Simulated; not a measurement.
# Ga8Au8Ca8, PBE: a self-consistent calculation at fixed positions

Program: an electronic-structure code (development build), plane waves with its own PAW datasets. The cell is strained, with displaced atoms. It was generated, and needn't be a real material.

## Input

Lengths are in Å, energies in eV and positions fractional. Keys for the starting density, mixing and convergence are left out.

```yaml
crystal:
  lattice:
    - [7.439064, 4.759261, 0.129152]
    - [-7.222528, 4.412098, 0.166666]
    - [-0.019918, 0.251823, 7.50058]
  atoms:
    - { symbol: Ga, position: [0.199797, 0.028149, 0.080987] }
    - { symbol: Ga, position: [0.708545, 0.524241, 0.077479] }
    - { symbol: Ga, position: [0.540171, 0.209691, 0.565752] }
    - { symbol: Ga, position: [0.056701, 0.720953, 0.578081] }
    - { symbol: Ga, position: [0.962227, 0.303078, 0.416248] }
    - { symbol: Ga, position: [0.471711, 0.800586, 0.413496] }
    - { symbol: Ga, position: [0.281351, 0.448514, 0.942989] }
    - { symbol: Ga, position: [0.788957, 0.963274, 0.926578] }
    - { symbol: Au, position: [0.768904, 0.47239, 0.408249] }
    - { symbol: Au, position: [0.277084, 0.991108, 0.396943] }
    - { symbol: Au, position: [0.474071, 0.266649, 0.897467] }
    - { symbol: Au, position: [0.988038, 0.760268, 0.90741] }
    - { symbol: Au, position: [0.017246, 0.225564, 0.102053] }
    - { symbol: Au, position: [0.521533, 0.724473, 0.093235] }
    - { symbol: Au, position: [0.731614, 0.031535, 0.582831] }
    - { symbol: Au, position: [0.224751, 0.533119, 0.597631] }
    - { symbol: Ca, position: [0.122453, 0.117064, 0.708843] }
    - { symbol: Ca, position: [0.617824, 0.625669, 0.670593] }
    - { symbol: Ca, position: [0.605347, 0.125053, 0.210401] }
    - { symbol: Ca, position: [0.134542, 0.636184, 0.201496] }
    - { symbol: Ca, position: [0.871116, 0.376583, 0.817025] }
    - { symbol: Ca, position: [0.370474, 0.873745, 0.814143] }
    - { symbol: Ca, position: [0.381699, 0.375704, 0.300909] }
    - { symbol: Ca, position: [0.878705, 0.881819, 0.289299] }
kpoints:
  mp_grid: { grid: [3, 3, 3], shift: [0.5, 0.0, 0.5] }
magnetization:
  spin_polarized: false
scf:
  occupations: { method: fermi_dirac }
  lower_state_search: "off"
hamiltonian:
  pseudopotentials: { kind: paw }
  xc: pbe
basis:
  ecutwfc: 420
```

## Result

- Free energy: -150009.6192 eV per cell, -6250.4008 eV per atom (its zero depends on the PAW datasets)
- Energy extrapolated to zero smearing: -150009.4476 eV per cell
- Valence electrons: 336
- k-points at the start of the run: 14
- Spin: not polarised

Electrons near each atom are the smooth valence density's integral over a sphere (radii in Å: Ga 1.40, Au 1.40, Ca 1.40). The spheres may overlap, only waves up to 11 Å⁻¹ are summed, and the values aren't ionic charges.

| Atom | Electrons |
|---|---|
| Ga 1 | 12.15 |
| Ga 2 | 12.07 |
| Ga 3 | 12.19 |
| Ga 4 | 12.12 |
| Ga 5 | 12.13 |
| Ga 6 | 12.11 |
| Ga 7 | 12.09 |
| Ga 8 | 12.04 |
| Au 9 | 17.97 |
| Au 10 | 18.02 |
| Au 11 | 17.94 |
| Au 12 | 17.97 |
| Au 13 | 18.01 |
| Au 14 | 17.97 |
| Au 15 | 17.96 |
| Au 16 | 17.92 |
| Ca 17 | 8.48 |
| Ca 18 | 8.44 |
| Ca 19 | 8.53 |
| Ca 20 | 8.54 |
| Ca 21 | 8.47 |
| Ca 22 | 8.49 |
| Ca 23 | 8.51 |
| Ca 24 | 8.50 |

Long-wave Fourier components of the smooth valence density, as its integral over the cell times exp(-iG·r), in electrons:

| h k l | d, Å | Re | Im |
|---|---|---|---|
| 1 0 0 | 7.931 | -0.61 | -2.56 |
| 0 1 0 | 7.599 | 1.28 | -2.33 |
| 0 0 1 | 7.488 | 0.44 | -6.52 |
| 1 -1 0 | 7.324 | -6.13 | -3.72 |
| 1 0 1 | 5.595 | 5.25 | -1.61 |
| 0 1 1 | 5.497 | -2.49 | -0.46 |
| 1 0 -1 | 5.306 | 2.56 | -5.58 |
| 1 -1 -1 | 5.256 | 44.4 | 1.97 |
| 1 -1 1 | 5.217 | 47.9 | -1.73 |
| 0 1 -1 | 5.184 | 0.96 | 2.89 |
| 1 1 0 | 4.574 | 3.94 | 0.08 |
| 2 -1 0 | 4.396 | -5.24 | 0.90 |
| 1 -2 0 | 4.225 | 4.29 | 1.82 |
| 1 1 1 | 4.023 | -50.3 | -0.21 |

This state isn't known to be the ground state.
